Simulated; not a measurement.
# Ba3Dy4O9, r2SCAN: a self-consistent calculation at fixed positions

Program: an electronic-structure code (development build), plane waves with its own PAW datasets. The cell is disordered. It was generated, and needn't be a real material.

## Input

Lengths are in Å, energies in eV and positions fractional. Keys for the starting density, mixing and convergence are left out.

```yaml
crystal:
  lattice:
    - [7.96749, 0.056451, -0.151645]
    - [1.63754, 6.426671, 0.317968]
    - [0.572999, -0.24414, 5.35572]
  atoms:
    - { symbol: Ba, position: [0.981049, 0.9424, 0.021752] }
    - { symbol: Ba, position: [0.090698, 0.463461, 0.767922] }
    - { symbol: Ba, position: [0.264939, 0.96902, 0.525686] }
    - { symbol: Dy, position: [0.851495, 0.209425, 0.524886] }
    - { symbol: Dy, position: [0.545889, 0.597736, 0.79526] }
    - { symbol: Dy, position: [0.570384, 0.126727, 0.203076] }
    - { symbol: Dy, position: [0.736306, 0.647212, 0.268475] }
    - { symbol: O, position: [0.260716, 0.651813, 0.029284] }
    - { symbol: O, position: [0.153355, 0.690264, 0.327631] }
    - { symbol: O, position: [0.458064, 0.966805, 0.879683] }
    - { symbol: O, position: [0.587919, 0.225581, 0.773633] }
    - { symbol: O, position: [0.297497, 0.371464, 0.37703] }
    - { symbol: O, position: [0.390731, 0.3283, 0.907344] }
    - { symbol: O, position: [0.421267, 0.250596, 0.599285] }
    - { symbol: O, position: [0.952675, 0.780692, 0.474146] }
    - { symbol: O, position: [0.304665, 0.889904, 0.06232] }
kpoints:
  mp_grid: { grid: [3, 3, 4], shift: [0.0, 0.0, 0.0] }
magnetization:
  spin_polarized: false
scf:
  occupations: { method: fermi_dirac }
  lower_state_search: standard
hamiltonian:
  pseudopotentials: { kind: paw }
  xc: r2scan
basis:
  ecutwfc: 500
```

## Result

- Free energy: -65446.0101 eV per cell, -4090.3756 eV per atom (its zero depends on the PAW datasets)
- Energy extrapolated to zero smearing: -65445.3875 eV per cell
- Valence electrons: 164
- k-points at the start of the run: 19
- Spin: not polarised

Electrons near each atom are the smooth valence density's integral over a sphere (radii in Å: Ba 1.40, Dy 1.40, O 0.95). The spheres may overlap, only waves up to 11 Å⁻¹ are summed, and the values aren't ionic charges.

| Atom | Electrons |
|---|---|
| Ba 1 | 7.57 |
| Ba 2 | 7.50 |
| Ba 3 | 7.56 |
| Dy 4 | 18.08 |
| Dy 5 | 17.93 |
| Dy 6 | 17.99 |
| Dy 7 | 18.01 |
| O 8 | 5.57 |
| O 9 | 5.53 |
| O 10 | 5.56 |
| O 11 | 5.67 |
| O 12 | 5.52 |
| O 13 | 5.58 |
| O 14 | 5.64 |
| O 15 | 5.58 |
| O 16 | 5.56 |

Long-wave Fourier components of the smooth valence density, as the integral over the cell of the density times exp(-iG·r), in electrons:

| h k l | d, Å | Re | Im |
|---|---|---|---|
| 1 0 0 | 7.685 | -25.6 | 9.69 |
| 0 1 0 | 6.424 | -1.30 | -3.17 |
| 1 1 0 | 5.680 | 8.36 | 9.07 |
| 0 0 1 | 5.371 | -4.80 | -4.41 |
| 1 0 1 | 4.583 | -10.3 | -20.4 |
| 1 -1 0 | 4.414 | -4.37 | -13.0 |
| 1 0 -1 | 4.242 | -32.6 | -3.47 |
| 0 1 1 | 4.138 | 11.9 | 4.46 |
| 0 1 -1 | 4.104 | -9.91 | 27.4 |
| 1 1 1 | 4.042 | 10.7 | 19.1 |
| 2 0 0 | 3.842 | 4.19 | 1.74 |
| 1 1 -1 | 3.776 | -15.7 | -13.3 |
| 2 1 0 | 3.736 | 25.3 | -0.65 |
| 1 -1 1 | 3.482 | -14.4 | 7.15 |

This state isn't known to be the ground state. Spin polarisation was switched off, and a magnetic state may lie much lower.
